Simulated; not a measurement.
# O6AsBe4Te, PBE: a self-consistent calculation at fixed positions

Program: an electronic-structure code (development build), plane waves with its own PAW datasets. The cell is a crystal's, with a point defect. It was generated, and needn't be a real material.

## Input

Lengths are in Å, energies in eV and positions fractional. Keys for the starting density, mixing and convergence are left out.

```yaml
crystal:
  lattice:
    - [-0.019721, 3.899408, 3.8774]
    - [3.833709, -0.040797, 3.898476]
    - [3.871103, 3.957878, -0.078191]
  atoms:
    - { symbol: O, position: [0.762574, 0.741075, 0.748778] }
    - { symbol: O, position: [0.752443, 0.260425, 0.250082] }
    - { symbol: As, position: [0.752214, 0.245188, 0.748158] }
    - { symbol: O, position: [0.254996, 0.748047, 0.740074] }
    - { symbol: O, position: [0.248081, 0.761021, 0.254569] }
    - { symbol: O, position: [0.738698, 0.748552, 0.253301] }
    - { symbol: O, position: [0.245319, 0.260808, 0.752224] }
    - { symbol: Be, position: [0.623107, 0.633712, 0.629132] }
    - { symbol: Be, position: [0.122126, 0.636376, 0.616462] }
    - { symbol: Be, position: [0.632333, 0.624224, 0.127605] }
    - { symbol: Be, position: [0.631113, 0.125395, 0.619074] }
    - { symbol: Te, position: [0.999602, 0.003559, 0.99433] }
kpoints:
  mp_grid: { grid: [4, 4, 4], shift: [0.5, 0.5, 0.5] }
magnetization:
  spin_polarized: false
scf:
  occupations: { method: fermi_dirac }
  lower_state_search: "off"
hamiltonian:
  pseudopotentials: { kind: paw }
  xc: pbe
basis:
  ecutwfc: 420
```

## Result

- Free energy: -15607.7229 eV per cell, -1300.6436 eV per atom (its zero depends on the PAW datasets)
- Energy extrapolated to zero smearing: -15607.6832 eV per cell
- Valence electrons: 75
- k-points at the start of the run: 32
- Spin: not polarised

Electrons near each atom are the smooth valence density's integral over a sphere (radii in Å: O 0.95, As 1.40, Be 1.31, Te 1.40). The spheres may overlap, only waves up to 11 Å⁻¹ are summed, and the values aren't ionic charges.

| Atom | Electrons |
|---|---|
| O 1 | 5.89 |
| O 2 | 5.82 |
| As 3 | 15.66 |
| O 4 | 5.84 |
| O 5 | 5.78 |
| O 6 | 5.81 |
| O 7 | 5.79 |
| Be 8 | 4.50 |
| Be 9 | 4.21 |
| Be 10 | 4.03 |
| Be 11 | 4.64 |
| Te 12 | 15.37 |

Long-wave Fourier components of the smooth valence density, as its integral over the cell times exp(-iG·r), in electrons:

| h k l | d, Å | Re | Im |
|---|---|---|---|
| 0 0 1 | 4.584 | 9.68 | 14.4 |
| 0 1 0 | 4.525 | 10.2 | -0.52 |
| 1 0 0 | 4.495 | 10.8 | 14.1 |
| 1 1 1 | 4.464 | 8.23 | 0.57 |
| 1 0 1 | 3.948 | 9.32 | 1.29 |
| 1 1 0 | 3.926 | 22.7 | -0.93 |
| 0 1 1 | 3.862 | 22.4 | -0.71 |
| 0 1 -1 | 2.820 | -1.18 | -0.79 |
| 1 0 -1 | 2.773 | 10.0 | -0.85 |
| 1 1 2 | 2.767 | -1.12 | 0.44 |
| 1 -1 0 | 2.755 | -1.22 | 0.36 |
| 2 1 1 | 2.749 | -1.17 | -0.93 |
| 1 2 1 | 2.733 | 9.30 | 0.65 |
| 1 0 2 | 2.397 | 7.71 | -7.71 |

This state isn't known to be the ground state.
